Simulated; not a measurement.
# Cs2SbAgCl6, r2SCAN: a self-consistent calculation at fixed positions

Program: an electronic-structure code (development build), plane waves with its own PAW datasets. The cell is a slab in vacuum. It was generated, and needn't be a real material.

## Input

Lengths are in Å, energies in eV and positions fractional. Keys for the starting density, mixing and convergence are left out.

```yaml
crystal:
  lattice:
    - [7.44968, 0.0, 0.0]
    - [-3.710103, 6.446736, 0.0]
    - [0.0, 0.0, 21.87223636]
  atoms:
    - { symbol: Cs, position: [0.50323, 0.577903, 0.5411456] }
    - { symbol: Cs, position: [0.802229, 0.210633, 0.38862053] }
    - { symbol: Sb, position: [0.118622, 0.867847, 0.46745219] }
    - { symbol: Ag, position: [0.756671, 0.195251, 0.61137947] }
    - { symbol: Cl, position: [0.934756, 0.022512, 0.54430022] }
    - { symbol: Cl, position: [0.455751, 0.065854, 0.5342438] }
    - { symbol: Cl, position: [0.256116, 0.681663, 0.39253983] }
    - { symbol: Cl, position: [0.811963, 0.712147, 0.39889936] }
    - { symbol: Cl, position: [0.321477, 0.245914, 0.40086569] }
    - { symbol: Cl, position: [0.900183, 0.519618, 0.53638146] }
kpoints:
  mp_grid: { grid: [3, 3, 1], shift: [0.0, 0.0, 0.0] }
magnetization:
  spin_polarized: false
scf:
  occupations: { method: cold, width: 0.084 }
  lower_state_search: "off"
hamiltonian:
  pseudopotentials: { kind: paw }
  xc: r2scan
efield:
  axis: 3
  dipole_correction: true
basis:
  ecutwfc: 500
```

## Result

- Free energy: -31988.8595 eV per cell, -3198.8859 eV per atom (its zero depends on the PAW datasets)
- Energy extrapolated to zero smearing: -31988.8595 eV per cell
- Valence electrons: 94
- k-points at the start of the run: 5
- Spin: not polarised

Electrons near each atom are the smooth valence density's integral over a sphere (radii in Å: Cs 1.40, Sb 1.40, Ag 1.40, Cl 1.28). The spheres may overlap, only waves up to 11 Å⁻¹ are summed, and the values aren't ionic charges.

| Atom | Electrons |
|---|---|
| Cs 1 | 6.68 |
| Cs 2 | 6.67 |
| Sb 3 | 12.76 |
| Ag 4 | 17.83 |
| Cl 5 | 6.21 |
| Cl 6 | 6.24 |
| Cl 7 | 6.17 |
| Cl 8 | 6.22 |
| Cl 9 | 6.15 |
| Cl 10 | 6.22 |

Long-wave Fourier components of the smooth valence density, as its integral over the cell times exp(-iG·r), in electrons:

| h k l | d, Å | Re | Im |
|---|---|---|---|
| 0 0 1 | 21.872 | -80.9 | -1.94 |
| 0 0 2 | 10.936 | 48.1 | 1.67 |
| 0 0 3 | 7.291 | -11.1 | 1.19 |
| 1 0 0 | 6.457 | 9.69 | 13.1 |
| 0 1 0 | 6.447 | 11.9 | -7.16 |
| 1 -1 0 | 6.444 | -14.5 | -8.27 |
| 1 0 1 | 6.193 | -22.4 | -11.6 |
| 1 0 -1 | 6.193 | 4.66 | -6.23 |
| 0 1 1 | 6.184 | 0.54 | 6.65 |
| 0 1 -1 | 6.184 | -21.9 | 0.08 |
| 1 -1 1 | 6.181 | 4.13 | 1.29 |
| 1 -1 -1 | 6.181 | 16.6 | 17.9 |
| 1 0 2 | 5.560 | 28.3 | 3.43 |
| 1 0 -2 | 5.560 | -14.8 | -6.07 |

This state isn't known to be the ground state.
